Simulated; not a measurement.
# MoKRb2F6, a composed functional: a self-consistent calculation at fixed positions

Program: an electronic-structure code (development build), plane waves with its own PAW datasets. The cell is strained, with displaced atoms. It was generated, and needn't be a real material.

## Input

Lengths are in Å, energies in eV and positions fractional. Keys for the starting density, mixing and convergence are left out.

```yaml
crystal:
  lattice:
    - [0.040735, 4.482122, 4.67525]
    - [4.534612, 0.003098, 4.712887]
    - [4.384093, 4.36924, 0.153617]
  atoms:
    - { symbol: Mo, position: [0.009888, 0.00129, 4.0e-05] }
    - { symbol: K, position: [0.500562, 0.515728, 0.488071] }
    - { symbol: Rb, position: [0.262685, 0.236273, 0.25228] }
    - { symbol: Rb, position: [0.760619, 0.752998, 0.74893] }
    - { symbol: F, position: [0.781418, 0.20508, 0.226391] }
    - { symbol: F, position: [0.220826, 0.772193, 0.234194] }
    - { symbol: F, position: [0.218471, 0.779702, 0.767257] }
    - { symbol: F, position: [0.776003, 0.246338, 0.772292] }
    - { symbol: F, position: [0.223128, 0.229617, 0.773604] }
    - { symbol: F, position: [0.790635, 0.766336, 0.23649] }
kpoints:
  mp_grid: { grid: [4, 4, 4], shift: [0.0, 0.0, 0.0] }
magnetization:
  spin_polarized: false
scf:
  occupations: { method: tetrahedron }
  lower_state_search: "off"
hamiltonian:
  pseudopotentials: { kind: paw }
  xc: { exchange: { rpw86: 0.36, rpbe: 0.64 }, correlation: pbe }
basis:
  ecutwfc: 420
```

## Result

- Free energy: -17972.5046 eV per cell, -1797.2505 eV per atom (its zero depends on the PAW datasets)
- Valence electrons: 83
- k-points at the start of the run: 36
- Spin: not polarised

Electrons near each atom are the smooth valence density's integral over a sphere (radii in Å: Mo 1.40, K 1.40, Rb 1.40, F 0.96). The spheres may overlap, only waves up to 11 Å⁻¹ are summed, and the values aren't ionic charges.

| Atom | Electrons |
|---|---|
| Mo 1 | 13.13 |
| K 2 | 7.96 |
| Rb 3 | 7.45 |
| Rb 4 | 7.45 |
| F 5 | 6.77 |
| F 6 | 6.76 |
| F 7 | 6.74 |
| F 8 | 6.73 |
| F 9 | 6.72 |
| F 10 | 6.71 |

Long-wave Fourier components of the smooth valence density, as its integral over the cell times exp(-iG·r), in electrons:

| h k l | d, Å | Re | Im |
|---|---|---|---|
| 0 1 0 | 5.256 | 10.3 | 0.75 |
| 1 1 1 | 5.256 | 11.1 | -0.71 |
| 1 0 0 | 5.200 | 11.4 | -0.74 |
| 0 0 1 | 5.026 | 8.44 | -0.53 |
| 1 1 0 | 4.613 | 18.2 | -0.56 |
| 0 1 1 | 4.435 | 18.5 | -2.65 |
| 1 0 1 | 4.422 | 18.0 | 0.20 |
| 1 2 1 | 3.268 | 12.8 | -3.56 |
| 2 1 1 | 3.235 | 13.0 | 0.21 |
| 1 -1 0 | 3.172 | 12.3 | -1.80 |
| 0 1 -1 | 3.151 | 11.2 | -0.41 |
| 1 0 -1 | 3.131 | 11.9 | -0.85 |
| 1 1 2 | 3.092 | 11.6 | -1.76 |
| 2 2 1 | 2.808 | 2.78 | -0.07 |

This state isn't known to be the ground state.
